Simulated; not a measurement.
# Zn2Te2N4H8, r2SCAN: a self-consistent calculation at fixed positions

Program: an electronic-structure code (development build), plane waves with its own PAW datasets. The cell comes from a database entry, at a slightly scaled volume.

## Input

Lengths are in Å, energies in eV and positions fractional. Keys for the starting density, mixing and convergence are left out.

```yaml
crystal:
  lattice:
    - [4.208484, 0.0, 0.0]
    - [0.0, 6.883266, 0.0]
    - [-1.129708, 0.0, 7.191183]
  atoms:
    - { symbol: Zn, position: [0.7668, 0.9555, 0.5505] }
    - { symbol: Zn, position: [0.2332, 0.4555, 0.4495] }
    - { symbol: Te, position: [0.78305, 0.3284, 0.62736] }
    - { symbol: Te, position: [0.21695, 0.8284, 0.37264] }
    - { symbol: "N", position: [0.831, 0.836, 0.8168] }
    - { symbol: "N", position: [0.169, 0.336, 0.1832] }
    - { symbol: H, position: [0.812, 0.689093, 0.805491] }
    - { symbol: H, position: [0.188, 0.189093, 0.194509] }
    - { symbol: H, position: [0.057964, 0.866337, 0.880531] }
    - { symbol: H, position: [0.942036, 0.366337, 0.119469] }
    - { symbol: "N", position: [0.606, 0.904, 0.9323] }
    - { symbol: "N", position: [0.394, 0.404, 0.0677] }
    - { symbol: H, position: [0.602, 0.0404, 0.9186] }
    - { symbol: H, position: [0.398, 0.5404, 0.0814] }
    - { symbol: H, position: [0.7532, 0.8815, 0.0581] }
    - { symbol: H, position: [0.2468, 0.3815, 0.9419] }
kpoints:
  mp_grid: { grid: [4, 3, 3], shift: [0.5, 0.0, 0.0] }
magnetization:
  spin_polarized: false
scf:
  occupations: { method: fermi_dirac }
  lower_state_search: "off"
hamiltonian:
  pseudopotentials: { kind: paw }
  xc: r2scan
total_charge: -2
basis:
  ecutwfc: 500
```

## Result

- Free energy: -22295.8348 eV per cell, -1393.4897 eV per atom (its zero depends on the PAW datasets)
- Energy extrapolated to zero smearing: -22295.7498 eV per cell
- Valence electrons: 86
- k-points at the start of the run: 12
- Spin: not polarised

Electrons near each atom are the smooth valence density's integral over a sphere (radii in Å: Zn 1.40, Te 1.40, N 1.02, H 0.66). The spheres may overlap, only waves up to 11 Å⁻¹ are summed, and the values aren't ionic charges.

| Atom | Electrons |
|---|---|
| Zn 1 | 11.51 |
| Zn 2 | 11.51 |
| Te 3 | 14.36 |
| Te 4 | 14.36 |
| N 5 | 5.59 |
| N 6 | 5.59 |
| H 7 | 0.98 |
| H 8 | 0.98 |
| H 9 | 0.98 |
| H 10 | 0.98 |
| N 11 | 5.59 |
| N 12 | 5.59 |
| H 13 | 1.13 |
| H 14 | 1.13 |
| H 15 | 0.96 |
| H 16 | 0.96 |

Long-wave Fourier components of the smooth valence density, as its integral over the cell times exp(-iG·r), in electrons:

| h k l | d, Å | Re | Im |
|---|---|---|---|
| 0 0 1 | 7.191 | -23.9 | 0.00 |
| 0 1 1 | 4.973 | 4.28 | 4.87 |
| 0 1 -1 | 4.973 | -4.28 | -4.87 |
| 1 0 0 | 4.157 | 5.19 | 0.00 |
| 1 0 -1 | 3.869 | 21.7 | 0.00 |
| 0 0 2 | 3.596 | 14.9 | 0.00 |
| 1 1 0 | 3.559 | 3.94 | 15.7 |
| 1 -1 0 | 3.559 | -3.94 | 15.7 |
| 0 2 0 | 3.442 | 3.04 | 41.7 |
| 1 0 1 | 3.379 | -37.0 | 0.00 |
| 1 1 -1 | 3.373 | -13.0 | -2.55 |
| 1 -1 -1 | 3.373 | 13.0 | -2.55 |
| 0 1 2 | 3.187 | -22.9 | 7.38 |
| 0 1 -2 | 3.187 | 22.9 | -7.38 |

This state isn't known to be the ground state.
